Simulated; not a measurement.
# V2Cl4, a composed functional: a self-consistent calculation at fixed positions

Program: an electronic-structure code (development build), plane waves with its own PAW datasets. The cell is a known structure type with other elements put in, at an estimated volume. It was generated, and needn't be a real material.

## Input

Lengths are in Å, energies in eV and positions fractional. Keys for the starting density, mixing and convergence are left out.

```yaml
crystal:
  lattice:
    - [5.99979458, 0.0, 0.0]
    - [0.0, 5.99979458, 0.0]
    - [0.0, 0.0, 4.06009031]
  atoms:
    - { symbol: V, position: [0.0, 0.0, 0.0], spin: 2.0 }
    - { symbol: V, position: [0.5, 0.5, 0.5], spin: 2.0 }
    - { symbol: Cl, position: [0.3052, 0.3052, 0.0] }
    - { symbol: Cl, position: [0.1948, 0.8052, 0.5] }
    - { symbol: Cl, position: [0.6948, 0.6948, 0.0] }
    - { symbol: Cl, position: [0.8052, 0.1948, 0.5] }
kpoints:
  mp_grid: { grid: [2, 2, 3], shift: [0, 0, 0] }
magnetization:
  spin_polarized: true
scf:
  occupations: { method: fermi_dirac }
hamiltonian:
  pseudopotentials: { kind: paw }
  xc: { preset: r2scan0, exx: 0.193 }
basis:
  ecutwfc: 500
```

## Result

The hybrid ran on the mesh above. Its free energy and density were then corrected to a 3×3×5 mesh, by adding the change that an r2SCAN run showed between the two meshes.

- Free energy: -10176.2024 eV per cell, -1696.0337 eV per atom (its zero depends on the PAW datasets)
- Valence electrons: 54
- k-points at the start of the run: 6
- Spin: collinear
- Total spin moment of the cell: about 6.0 μB

Electrons near each atom are the smooth valence density's integral over a sphere (radii in Å: V 1.40, Cl 1.28). The spheres may overlap, only waves up to 11 Å⁻¹ are summed, and the values aren't ionic charges. The spin moments are the program's own, from other spheres that don't overlap.

| Atom | Electrons | Spin moment, μB |
|---|---|---|
| V 1 | 11.63 | 2.62 |
| V 2 | 11.63 | 2.62 |
| Cl 3 | 6.27 | -0.01 |
| Cl 4 | 6.27 | -0.01 |
| Cl 5 | 6.27 | -0.01 |
| Cl 6 | 6.27 | -0.01 |

Long-wave Fourier components of the smooth valence density, as the integral over the cell of the density times exp(-iG·r), in electrons:

| h k l | d, Å | Re | Im |
|---|---|---|---|
| 1 1 0 | 4.242 | 22.1 | 0.00 |
| 1 -1 0 | 4.242 | 22.1 | 0.00 |
| 0 1 1 | 3.362 | 12.3 | 0.00 |
| 0 1 -1 | 3.362 | 12.3 | 0.00 |
| 1 0 1 | 3.362 | 12.3 | 0.00 |
| 1 0 -1 | 3.362 | 12.3 | 0.00 |
| 0 2 0 | 3.000 | 5.93 | 0.00 |
| 2 0 0 | 3.000 | 5.93 | 0.00 |
| 1 1 1 | 2.933 | -12.0 | 0.00 |
| 1 1 -1 | 2.933 | -12.0 | 0.00 |
| 1 -1 1 | 2.933 | 12.0 | 0.00 |
| 1 -1 -1 | 2.933 | 12.0 | 0.00 |
| 1 2 0 | 2.683 | 7.07 | 0.00 |
| 1 -2 0 | 2.683 | -7.07 | 0.00 |

This state isn't known to be the ground state. The atoms' spin moments are those before the correction to the finer mesh.
